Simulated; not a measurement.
# In3Tb, PBE: a self-consistent calculation at fixed positions

Program: an electronic-structure code (development build), plane waves with its own PAW datasets. The cell matches entry 1539390 of the Crystallography Open Database, at 1.042 times its volume per atom.

## Input

Lengths are in Å, energies in eV and positions fractional. Keys for the starting density, mixing and convergence are left out.

```yaml
crystal:
  lattice:
    - [4.64397, 0.0, 0.0]
    - [0.0, 4.64397, 0.0]
    - [0.0, 0.0, 4.64397]
  atoms:
    - { symbol: In, position: [0.0, 0.5, 0.5] }
    - { symbol: In, position: [0.5, 0.0, 0.5] }
    - { symbol: In, position: [0.5, 0.5, 0.0] }
    - { symbol: Tb, position: [0.0, 0.0, 0.0] }
kpoints:
  mp_grid: { grid: [4, 4, 4], shift: [0.5, 0.5, 0.5] }
magnetization:
  spin_polarized: false
scf:
  occupations: { method: fermi_dirac }
  lower_state_search: "off"
hamiltonian:
  pseudopotentials: { kind: paw }
  xc: pbe
basis:
  ecutwfc: 420
```

## Result

- Free energy: -26734.0399 eV per cell, -6683.5100 eV per atom (its zero depends on the PAW datasets)
- Energy extrapolated to zero smearing: -26733.6209 eV per cell
- Valence electrons: 58
- k-points at the start of the run: 4
- Spin: not polarised

Electrons near each atom are the smooth valence density's integral over a sphere (radii in Å: In 1.40, Tb 1.40). The spheres may overlap, only waves up to 11 Å⁻¹ are summed, and the values aren't ionic charges.

| Atom | Electrons |
|---|---|
| In 1 | 11.45 |
| In 2 | 11.45 |
| In 3 | 11.45 |
| Tb 4 | 16.91 |

Long-wave Fourier components of the smooth valence density, as its integral over the cell times exp(-iG·r), in electrons:

| h k l | d, Å | Re | Im |
|---|---|---|---|
| 0 0 1 | 4.644 | 4.96 | 0.00 |
| 0 1 0 | 4.644 | 4.96 | 0.00 |
| 1 0 0 | 4.644 | 4.96 | 0.00 |
| 0 1 1 | 3.284 | 4.22 | 0.00 |
| 0 1 -1 | 3.284 | 4.22 | 0.00 |
| 1 0 1 | 3.284 | 4.22 | 0.00 |
| 1 0 -1 | 3.284 | 4.22 | 0.00 |
| 1 1 0 | 3.284 | 4.22 | 0.00 |
| 1 -1 0 | 3.284 | 4.22 | 0.00 |
| 1 1 1 | 2.681 | 30.9 | 0.00 |
| 1 1 -1 | 2.681 | 30.9 | 0.00 |
| 1 -1 1 | 2.681 | 30.9 | 0.00 |
| 1 -1 -1 | 2.681 | 30.9 | 0.00 |
| 0 0 2 | 2.322 | 26.6 | 0.00 |

This state isn't known to be the ground state.
